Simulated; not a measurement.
# ThAs, PBEsol: a self-consistent calculation at fixed positions

Program: an electronic-structure code (development build), plane waves with its own PAW datasets. The cell is a known structure type with other elements put in, at an estimated volume. It was generated, and needn't be a real material.

## Input

Lengths are in Å, energies in eV and positions fractional. Keys for the starting density, mixing and convergence are left out.

```yaml
crystal:
  lattice:
    - [0.0, 3.030049, 3.030049]
    - [3.030049, 0.0, 3.030049]
    - [3.030049, 3.030049, 0.0]
  atoms:
    - { symbol: Th, position: [0.5, 0.5, 0.5] }
    - { symbol: As, position: [0.0, 0.0, 0.0] }
kpoints:
  mp_grid: { grid: [5, 5, 5], shift: [0.0, 0.0, 0.0] }
magnetization:
  spin_polarized: false
scf:
  occupations: { method: fermi_dirac, width: 0.0115 }
  lower_state_search: "off"
hamiltonian:
  pseudopotentials: { kind: paw }
  xc: pbesol
basis:
  ecutwfc: 420
```

## Result

- Free energy: -17871.8844 eV per cell, -8935.9422 eV per atom (its zero depends on the PAW datasets)
- Energy extrapolated to zero smearing: -17871.8830 eV per cell
- Valence electrons: 27
- k-points at the start of the run: 10
- Spin: not polarised

Electrons near each atom are the smooth valence density's integral over a sphere (radii in Å: Th 1.40, As 1.40). The spheres may overlap, only waves up to 11 Å⁻¹ are summed, and the values aren't ionic charges.

| Atom | Electrons |
|---|---|
| Th 1 | 8.49 |
| As 2 | 14.26 |

Long-wave Fourier components of the smooth valence density, as its integral over the cell times exp(-iG·r), in electrons:

| h k l | d, Å | Re | Im |
|---|---|---|---|
| 0 0 1 | 3.499 | 6.11 | 0.00 |
| 0 1 0 | 3.499 | 6.11 | 0.00 |
| 1 0 0 | 3.499 | 6.11 | 0.00 |
| 1 1 1 | 3.499 | 6.11 | 0.00 |
| 0 1 1 | 3.030 | 14.0 | 0.00 |
| 1 0 1 | 3.030 | 14.0 | 0.00 |
| 1 1 0 | 3.030 | 14.0 | 0.00 |
| 0 1 -1 | 2.143 | 9.08 | 0.00 |
| 1 0 -1 | 2.143 | 9.08 | 0.00 |
| 1 1 2 | 2.143 | 9.08 | 0.00 |
| 1 -1 0 | 2.143 | 9.08 | 0.00 |
| 1 2 1 | 2.143 | 9.08 | 0.00 |
| 2 1 1 | 2.143 | 9.08 | 0.00 |
| 0 1 2 | 1.827 | 5.81 | 0.00 |

This state isn't known to be the ground state.
